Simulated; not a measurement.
# HoIn, a composed functional: a self-consistent calculation at fixed positions

Program: an electronic-structure code (development build), plane waves with its own PAW datasets. The cell is strained, with displaced atoms. It was generated, and needn't be a real material.

## Input

Lengths are in Å, energies in eV and positions fractional. Keys for the starting density, mixing and convergence are left out.

```yaml
crystal:
  lattice:
    - [3.915156, 0.089509, -0.049097]
    - [0.089509, 3.849574, -0.026435]
    - [-0.049097, -0.026435, 3.835474]
  atoms:
    - { symbol: Ho, position: [0.012023, 0.046895, 0.9877] }
    - { symbol: In, position: [0.547634, 0.496452, 0.531091] }
kpoints:
  mp_grid: { grid: [5, 5, 5], shift: [0.5, 0.0, 0.0] }
magnetization:
  spin_polarized: false
scf:
  occupations: { method: fermi_dirac, width: 0.0967 }
  lower_state_search: "off"
hamiltonian:
  pseudopotentials: { kind: paw }
  xc: { exchange: rpw86, correlation: pbe }
basis:
  ecutwfc: 420
```

## Result

- Free energy: -17030.3202 eV per cell, -8515.1601 eV per atom (its zero depends on the PAW datasets)
- Energy extrapolated to zero smearing: -17029.9980 eV per cell
- Valence electrons: 34
- k-points at the start of the run: 63
- Spin: not polarised

Electrons near each atom are the smooth valence density's integral over a sphere (radii in Å: Ho 1.40, In 1.40). The spheres may overlap, only waves up to 11 Å⁻¹ are summed, and the values aren't ionic charges.

| Atom | Electrons |
|---|---|
| Ho 1 | 18.92 |
| In 2 | 11.52 |

Long-wave Fourier components of the smooth valence density, as its integral over the cell times exp(-iG·r), in electrons:

| h k l | d, Å | Re | Im |
|---|---|---|---|
| 1 0 0 | 3.911 | 6.90 | 1.55 |
| 0 1 0 | 3.846 | 5.82 | -4.77 |
| 0 0 1 | 3.834 | 6.61 | 3.00 |
| 1 1 0 | 2.807 | 18.9 | -6.63 |
| 1 0 -1 | 2.773 | 19.6 | -2.69 |
| 0 1 -1 | 2.733 | 18.6 | -3.11 |
| 1 0 1 | 2.705 | 18.6 | -3.22 |
| 0 1 1 | 2.698 | 19.0 | -3.88 |
| 1 -1 0 | 2.682 | 18.6 | 0.58 |
| 1 1 -1 | 2.295 | 4.33 | -4.32 |
| 1 1 1 | 2.236 | 5.45 | -0.62 |
| 1 -1 -1 | 2.206 | 5.19 | 2.18 |
| 1 -1 1 | 2.189 | 5.47 | 5.70 |
| 2 0 0 | 1.956 | 12.9 | -3.95 |

This state isn't known to be the ground state.
